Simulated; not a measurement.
# C2S7NCs, r2SCAN: a self-consistent calculation at fixed positions

Program: an electronic-structure code (development build), plane waves with its own PAW datasets. The cell is a known structure type with other elements put in, at an estimated volume. It was generated, and needn't be a real material.

## Input

Lengths are in Å, energies in eV and positions fractional. Keys for the starting density, mixing and convergence are left out.

```yaml
crystal:
  lattice:
    - [4.203463, 4.651421, 0.0]
    - [4.203463, -4.651421, 0.0]
    - [0.934644, 0.0, -6.510123]
  atoms:
    - { symbol: C, position: [0.9455, 0.6605, 0.5806] }
    - { symbol: C, position: [0.3395, 0.0545, 0.4194] }
    - { symbol: S, position: [0.6826, 0.6338, 0.7743] }
    - { symbol: S, position: [0.3662, 0.3174, 0.2257] }
    - { symbol: S, position: [0.8561, 0.5295, 0.3352] }
    - { symbol: S, position: [0.4705, 0.1439, 0.6648] }
    - { symbol: S, position: [0.1842, 0.5564, 0.7199] }
    - { symbol: S, position: [0.4436, 0.8158, 0.2801] }
    - { symbol: S, position: [0.0068, 0.9932, 0.5] }
    - { symbol: "N", position: [0.4975, 0.5025, 0.5] }
    - { symbol: Cs, position: [0.89532, 0.10468, 0.0] }
kpoints:
  mp_grid: { grid: [3, 3, 3], shift: [0.5, 0.5, 0.5] }
magnetization:
  spin_polarized: false
scf:
  occupations: { method: fermi_dirac, width: 0.0246 }
  lower_state_search: "off"
hamiltonian:
  pseudopotentials: { kind: paw }
  xc: r2scan
basis:
  ecutwfc: 500
```

## Result

- Free energy: -12905.3561 eV per cell, -1173.2142 eV per atom (its zero depends on the PAW datasets)
- Energy extrapolated to zero smearing: -12905.3405 eV per cell
- Valence electrons: 64
- k-points at the start of the run: 10
- Spin: not polarised

Electrons near each atom are the smooth valence density's integral over a sphere (radii in Å: C 1.06, S 1.32, N 1.02, Cs 1.40). The spheres may overlap, only waves up to 11 Å⁻¹ are summed, and the values aren't ionic charges.

| Atom | Electrons |
|---|---|
| C 1 | 3.58 |
| C 2 | 3.58 |
| S 3 | 5.10 |
| S 4 | 5.10 |
| S 5 | 5.07 |
| S 6 | 5.07 |
| S 7 | 5.11 |
| S 8 | 5.11 |
| S 9 | 5.17 |
| N 10 | 4.21 |
| Cs 11 | 6.69 |

Long-wave Fourier components of the smooth valence density, as its integral over the cell times exp(-iG·r), in electrons:

| h k l | d, Å | Re | Im |
|---|---|---|---|
| 0 0 1 | 6.510 | -14.2 | 0.00 |
| 0 1 0 | 6.202 | -2.51 | 0.33 |
| 1 0 0 | 6.202 | -2.51 | -0.33 |
| 0 1 1 | 4.749 | 0.97 | -7.76 |
| 1 0 1 | 4.749 | 0.97 | 7.76 |
| 1 -1 0 | 4.651 | 6.54 | -4.72 |
| 0 1 -1 | 4.270 | 6.01 | -1.54 |
| 1 0 -1 | 4.270 | 6.01 | 1.54 |
| 1 1 0 | 4.161 | -1.19 | 0.00 |
| 1 -1 1 | 3.785 | -1.55 | 10.7 |
| 1 -1 -1 | 3.785 | -1.55 | 10.7 |
| 1 1 1 | 3.756 | -2.91 | 0.00 |
| 1 1 -1 | 3.300 | 7.31 | 0.00 |
| 0 0 2 | 3.255 | -1.60 | 0.00 |

This state isn't known to be the ground state.
